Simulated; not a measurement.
# K3Au3Sb2, a composed functional: a self-consistent calculation at fixed positions

Program: an electronic-structure code (development build), plane waves with its own PAW datasets. The cell is strained, with displaced atoms. It was generated, and needn't be a real material.

## Input

Lengths are in Å, energies in eV and positions fractional. Keys for the starting density, mixing and convergence are left out.

```yaml
crystal:
  lattice:
    - [6.133991, -0.022105, 0.03394]
    - [-3.086139, 5.327993, 0.074258]
    - [-3.034096, 1.905284, 7.180159]
  atoms:
    - { symbol: K, position: [0.507893, 0.506465, 0.50168] }
    - { symbol: Au, position: [0.501755, 0.996866, 0.006227] }
    - { symbol: Au, position: [0.997502, 0.503899, 0.996966] }
    - { symbol: Au, position: [0.501179, 0.50042, 0.004131] }
    - { symbol: Sb, position: [0.235992, 0.751474, 0.728719] }
    - { symbol: Sb, position: [0.76212, 0.239183, 0.284622] }
    - { symbol: K, position: [0.06613, 0.913982, 0.239693] }
    - { symbol: K, position: [0.915052, 0.078247, 0.756032] }
kpoints:
  mp_grid: { grid: [4, 4, 3], shift: [0.0, 0.5, 0.5] }
magnetization:
  spin_polarized: false
scf:
  occupations: { method: fermi_dirac }
  lower_state_search: "off"
hamiltonian:
  pseudopotentials: { kind: paw }
  xc: { exchange: rpw86, correlation: none }
basis:
  ecutwfc: 420
```

## Result

- Free energy: -56819.0609 eV per cell, -7102.3826 eV per atom (its zero depends on the PAW datasets)
- Energy extrapolated to zero smearing: -56819.0605 eV per cell
- Valence electrons: 114
- k-points at the start of the run: 24
- Spin: not polarised

Electrons near each atom are the smooth valence density's integral over a sphere (radii in Å: K 1.40, Au 1.40, Sb 1.40). The spheres may overlap, only waves up to 11 Å⁻¹ are summed, and the values aren't ionic charges.

| Atom | Electrons |
|---|---|
| K 1 | 7.81 |
| Au 2 | 17.83 |
| Au 3 | 17.91 |
| Au 4 | 17.87 |
| Sb 5 | 13.30 |
| Sb 6 | 13.26 |
| K 7 | 7.86 |
| K 8 | 7.87 |

Long-wave Fourier components of the smooth valence density, as its integral over the cell times exp(-iG·r), in electrons:

| h k l | d, Å | Re | Im |
|---|---|---|---|
| 0 0 1 | 7.163 | 40.3 | -0.52 |
| 1 -1 -1 | 5.182 | -9.49 | 0.13 |
| 1 0 0 | 5.174 | -8.48 | 1.65 |
| 0 1 0 | 5.118 | -9.74 | 1.35 |
| 0 1 1 | 4.830 | -25.2 | 0.46 |
| 1 -1 0 | 4.761 | -24.9 | 0.53 |
| 1 0 -1 | 4.700 | -25.5 | -1.85 |
| 1 0 1 | 3.823 | 7.57 | 0.20 |
| 1 -1 -2 | 3.798 | 7.05 | 1.24 |
| 0 1 -1 | 3.715 | 7.11 | 2.31 |
| 0 0 2 | 3.582 | 15.3 | -0.04 |
| 0 1 2 | 3.399 | -21.2 | -0.69 |
| 1 -1 1 | 3.334 | -21.1 | -0.95 |
| 1 0 -2 | 3.294 | -21.8 | -1.37 |

This state isn't known to be the ground state.
